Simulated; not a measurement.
# Ni2Te2, r2SCAN: a self-consistent calculation at fixed positions

Program: an electronic-structure code (development build), plane waves with its own PAW datasets. The cell is a known structure type with other elements put in, at an estimated volume. It was generated, and needn't be a real material.

## Input

Lengths are in Å, energies in eV and positions fractional. Keys for the starting density, mixing and convergence are left out.

```yaml
crystal:
  lattice:
    - [5.7189257, 2.85946285, 2.85946285]
    - [2.85946285, 5.7189257, 2.85946285]
    - [2.85946285, 2.85946285, 5.7189257]
  atoms:
    - { symbol: Ni, position: [0.0, 0.0, 0.0], spin: 2.0 }
    - { symbol: Ni, position: [0.5, 0.5, 0.5], spin: 2.0 }
    - { symbol: Te, position: [0.25, 0.25, 0.25] }
    - { symbol: Te, position: [0.75, 0.75, 0.75] }
kpoints:
  mp_grid: { grid: [5, 5, 5], shift: [0.0, 0.0, 0.0] }
magnetization:
  spin_polarized: true
scf:
  occupations: { method: fermi_dirac }
hamiltonian:
  pseudopotentials: { kind: paw }
  xc: r2scan
basis:
  ecutwfc: 500
```

## Result

- Free energy: -25679.9305 eV per cell, -6419.9826 eV per atom (its zero depends on the PAW datasets)
- Energy extrapolated to zero smearing: -25679.9014 eV per cell
- Valence electrons: 68
- k-points at the start of the run: 63 (the crystal's symmetry wasn't imposed)
- Spin: collinear
- Total spin moment of the cell: about 0.0 μB

Electrons near each atom are the smooth valence density's integral over a sphere (radii in Å: Ni 1.38, Te 1.40). The spheres may overlap, only waves up to 11 Å⁻¹ are summed, and the values aren't ionic charges. The spin moments are the program's own, from other spheres that don't overlap.

| Atom | Electrons | Spin moment, μB |
|---|---|---|
| Ni 1 | 17.11 | -1.14 |
| Ni 2 | 17.11 | 1.14 |
| Te 3 | 14.03 | 0.00 |
| Te 4 | 14.03 | 0.00 |

Long-wave Fourier components of the smooth valence density, as the integral over the cell of the density times exp(-iG·r), in electrons:

| h k l | d, Å | Re | Im |
|---|---|---|---|
| 2 2 2 | 3.302 | 7.96 | 0.00 |
| 0 1 1 | 3.302 | 7.94 | 0.00 |
| 1 0 1 | 3.302 | 7.94 | 0.00 |
| 1 1 0 | 3.302 | 7.94 | 0.00 |
| 1 1 2 | 2.860 | 44.3 | 0.00 |
| 1 2 1 | 2.860 | 44.3 | 0.00 |
| 2 1 1 | 2.860 | 44.3 | 0.00 |
| 3 3 2 | 2.022 | 33.3 | 0.00 |
| 2 3 3 | 2.022 | 33.3 | 0.00 |
| 3 2 3 | 2.022 | 33.3 | 0.00 |
| 0 1 -1 | 2.022 | 33.3 | 0.00 |
| 1 0 -1 | 2.022 | 33.3 | 0.00 |
| 1 -1 0 | 2.022 | 33.3 | 0.00 |
| 1 3 2 | 1.724 | 8.80 | 0.00 |

This state isn't known to be the ground state.
